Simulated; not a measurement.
# Br4N2C8, a composed functional: a self-consistent calculation at fixed positions

Program: an electronic-structure code (development build), plane waves with its own PAW datasets. The cell is disordered. It was generated, and needn't be a real material.

## Input

Lengths are in Å, energies in eV and positions fractional. Keys for the starting density, mixing and convergence are left out.

```yaml
crystal:
  lattice:
    - [7.635379, -1.304072, -0.421812]
    - [-0.914608, 6.902667, 0.077557]
    - [-0.098947, 0.434983, 5.552154]
  atoms:
    - { symbol: Br, position: [0.869253, 0.19135, 0.432563] }
    - { symbol: Br, position: [0.498066, 0.79367, 0.639095] }
    - { symbol: Br, position: [0.158146, 0.006735, 0.21617] }
    - { symbol: Br, position: [0.186121, 0.39509, 0.831594] }
    - { symbol: "N", position: [0.856142, 0.924244, 0.858041] }
    - { symbol: "N", position: [0.313187, 0.68634, 0.183222] }
    - { symbol: C, position: [0.986772, 0.664167, 0.537982] }
    - { symbol: C, position: [0.80214, 0.253497, 0.917451] }
    - { symbol: C, position: [0.735136, 0.703249, 0.229979] }
    - { symbol: C, position: [0.97441, 0.632741, 0.995406] }
    - { symbol: C, position: [0.423937, 0.410989, 0.399948] }
    - { symbol: C, position: [0.554478, 0.407248, 0.990788] }
    - { symbol: C, position: [0.260755, 0.028761, 0.725909] }
    - { symbol: C, position: [0.537399, 0.027604, 0.145022] }
kpoints:
  mp_grid: { grid: [3, 3, 3], shift: [0.0, 0.5, 0.0] }
magnetization:
  spin_polarized: false
scf:
  occupations: { method: fermi_dirac }
  lower_state_search: "off"
hamiltonian:
  pseudopotentials: { kind: paw }
  xc: { exchange: { rpw86: 0.8, b88: 0.2 }, correlation: pbe }
basis:
  ecutwfc: 420
```

## Result

- Free energy: -14002.2327 eV per cell, -1000.1595 eV per atom (its zero depends on the PAW datasets)
- Energy extrapolated to zero smearing: -14002.0018 eV per cell
- Valence electrons: 70
- k-points at the start of the run: 14
- Spin: not polarised

Electrons near each atom are the smooth valence density's integral over a sphere (radii in Å: Br 1.40, N 1.02, C 1.06). The spheres may overlap, only waves up to 11 Å⁻¹ are summed, and the values aren't ionic charges.

| Atom | Electrons |
|---|---|
| Br 1 | 5.78 |
| Br 2 | 5.73 |
| Br 3 | 5.74 |
| Br 4 | 5.76 |
| N 5 | 4.08 |
| N 6 | 4.09 |
| C 7 | 2.83 |
| C 8 | 2.86 |
| C 9 | 2.86 |
| C 10 | 2.86 |
| C 11 | 2.83 |
| C 12 | 2.87 |
| C 13 | 2.83 |
| C 14 | 2.83 |

Long-wave Fourier components of the smooth valence density, as its integral over the cell times exp(-iG·r), in electrons:

| h k l | d, Å | Re | Im |
|---|---|---|---|
| 1 0 0 | 7.395 | 2.42 | -2.17 |
| 0 1 0 | 6.634 | 2.86 | 3.14 |
| 1 -1 0 | 5.858 | 0.75 | 4.61 |
| 0 0 1 | 5.537 | 5.46 | -1.13 |
| 1 0 -1 | 4.567 | 1.42 | -2.15 |
| 0 1 1 | 4.403 | 0.69 | -1.38 |
| 1 1 0 | 4.349 | 3.21 | -0.04 |
| 1 0 1 | 4.308 | 0.26 | 3.21 |
| 1 -1 -1 | 4.263 | 4.97 | -3.87 |
| 0 1 -1 | 4.114 | -3.10 | -0.08 |
| 1 -1 1 | 3.821 | -4.13 | -2.71 |
| 2 -1 0 | 3.723 | -2.25 | -4.09 |
| 2 0 0 | 3.697 | -0.54 | 5.91 |
| 1 1 1 | 3.436 | -2.16 | -1.25 |

This state isn't known to be the ground state.
